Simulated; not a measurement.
# Ba2RuTeO6, r2SCAN: a self-consistent calculation at fixed positions

Program: an electronic-structure code (development build), plane waves with its own PAW datasets. The cell is a crystal's, with a point defect. It was generated, and needn't be a real material.

## Input

Lengths are in Å, energies in eV and positions fractional. Keys for the starting density, mixing and convergence are left out.

```yaml
crystal:
  lattice:
    - [-0.016628, 4.016393, 4.02652]
    - [3.933537, 0.018231, 3.991662]
    - [3.982572, 4.03057, -0.030805]
  atoms:
    - { symbol: Ba, position: [0.239812, 0.282865, 0.232476] }
    - { symbol: Ba, position: [0.776405, 0.75958, 0.742272] }
    - { symbol: Ru, position: [0.991461, 0.998987, 0.022823] }
    - { symbol: Te, position: [0.47835, 0.446063, 0.522615] }
    - { symbol: O, position: [0.732939, 0.288481, 0.265579] }
    - { symbol: O, position: [0.255851, 0.752115, 0.266199] }
    - { symbol: O, position: [0.255403, 0.748755, 0.742874] }
    - { symbol: O, position: [0.729559, 0.254205, 0.740839] }
    - { symbol: O, position: [0.285624, 0.250899, 0.729461] }
    - { symbol: O, position: [0.731453, 0.717019, 0.295235] }
kpoints:
  mp_grid: { grid: [4, 4, 4], shift: [0.5, 0.5, 0.0] }
magnetization:
  spin_polarized: false
scf:
  occupations: { method: fermi_dirac, width: 0.0174 }
  lower_state_search: "off"
hamiltonian:
  pseudopotentials: { kind: paw }
  xc: r2scan
basis:
  ecutwfc: 500
```

## Result

- Free energy: -28224.0722 eV per cell, -2822.4072 eV per atom (its zero depends on the PAW datasets)
- Energy extrapolated to zero smearing: -28224.0710 eV per cell
- Valence electrons: 88
- k-points at the start of the run: 32
- Spin: not polarised

Electrons near each atom are the smooth valence density's integral over a sphere (radii in Å: Ba 1.40, Ru 1.40, Te 1.40, O 0.95). The spheres may overlap, only waves up to 11 Å⁻¹ are summed, and the values aren't ionic charges.

| Atom | Electrons |
|---|---|
| Ba 1 | 7.46 |
| Ba 2 | 7.46 |
| Ru 3 | 15.19 |
| Te 4 | 16.73 |
| O 5 | 6.01 |
| O 6 | 5.81 |
| O 7 | 5.73 |
| O 8 | 5.83 |
| O 9 | 6.20 |
| O 10 | 5.71 |

Long-wave Fourier components of the smooth valence density, as its integral over the cell times exp(-iG·r), in electrons:

| h k l | d, Å | Re | Im |
|---|---|---|---|
| 0 0 1 | 4.657 | -2.90 | 0.09 |
| 1 0 0 | 4.635 | -1.40 | -0.90 |
| 1 1 1 | 4.609 | -3.43 | -4.49 |
| 0 1 0 | 4.581 | -2.13 | -3.54 |
| 1 1 0 | 4.024 | 22.1 | 6.69 |
| 1 0 1 | 4.014 | 22.9 | -2.93 |
| 0 1 1 | 3.966 | 22.6 | 2.35 |
| 1 0 -1 | 2.848 | 15.4 | 3.28 |
| 2 1 1 | 2.844 | 14.7 | 2.42 |
| 0 1 -1 | 2.840 | 14.5 | 1.84 |
| 1 1 2 | 2.833 | 15.1 | -0.21 |
| 1 -1 0 | 2.810 | 14.9 | -4.06 |
| 1 2 1 | 2.802 | 13.4 | 4.42 |
| 1 1 -1 | 2.435 | 4.94 | -2.31 |

This state isn't known to be the ground state.
